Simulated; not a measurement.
# CuO2, ωPBEh: a self-consistent calculation at fixed positions

Program: an electronic-structure code (development build), plane waves with its own PAW datasets. The cell is a known structure type with other elements put in, then strained and with its atoms displaced. It was generated, and needn't be a real material.

## Input

Lengths are in Å, energies in eV and positions fractional. Keys for the starting density, mixing and convergence are left out.

```yaml
crystal:
  lattice:
    - [0.003083, 2.276926, 2.264182]
    - [2.27433, -0.002291, 2.269556]
    - [2.272243, 2.280213, -0.000204]
  atoms:
    - { symbol: Cu, position: [0.007931, 0.03443, 0.990866], spin: 1.0 }
    - { symbol: O, position: [0.247378, 0.244517, 0.264196] }
    - { symbol: O, position: [0.748172, 0.779434, 0.726411] }
kpoints:
  mp_grid: { grid: [7, 7, 7], shift: [0, 0, 0] }
magnetization:
  spin_polarized: true
scf:
  occupations: { method: fermi_dirac, width: 0.017 }
hamiltonian:
  pseudopotentials: { kind: paw }
  xc: wpbeh
basis:
  ecutwfc: 420
```

## Result

- Free energy: -7752.4804 eV per cell, -2584.1601 eV per atom (its zero depends on the PAW datasets)
- Energy extrapolated to zero smearing: -7752.4802 eV per cell
- Valence electrons: 31
- k-points at the start of the run: 172
- Spin: collinear
- Total spin moment of the cell: about 3.0 μB

Electrons near each atom are the smooth valence density's integral over a sphere (radii in Å: Cu 1.40, O 0.95). The spheres may overlap, only waves up to 11 Å⁻¹ are summed, and the values aren't ionic charges. The spin moments are the program's own, from other spheres that don't overlap.

| Atom | Electrons | Spin moment, μB |
|---|---|---|
| Cu 1 | 19.96 | 1.00 |
| O 2 | 5.65 | 0.98 |
| O 3 | 5.64 | 0.99 |

Long-wave Fourier components of the smooth valence density, as its integral over the cell times exp(-iG·r), in electrons:

| h k l | d, Å | Re | Im |
|---|---|---|---|
| 0 1 0 | 2.628 | 14.1 | -2.96 |
| 0 0 1 | 2.625 | 12.6 | 0.75 |
| 1 1 1 | 2.625 | 13.3 | -2.80 |
| 1 0 0 | 2.620 | 13.5 | -0.67 |
| 1 0 1 | 2.280 | 5.47 | -0.21 |
| 0 1 1 | 2.272 | 5.27 | -1.64 |
| 1 1 0 | 2.267 | 5.02 | -2.84 |
| 1 1 2 | 1.609 | 13.3 | -1.42 |
| 0 1 -1 | 1.609 | 13.0 | -2.94 |
| 1 -1 0 | 1.609 | 13.3 | 1.91 |
| 1 2 1 | 1.607 | 12.6 | -4.28 |
| 2 1 1 | 1.605 | 13.1 | -2.45 |
| 1 0 -1 | 1.603 | 13.3 | -1.06 |
| 1 -1 1 | 1.375 | 6.81 | 1.61 |

This state isn't known to be the ground state.
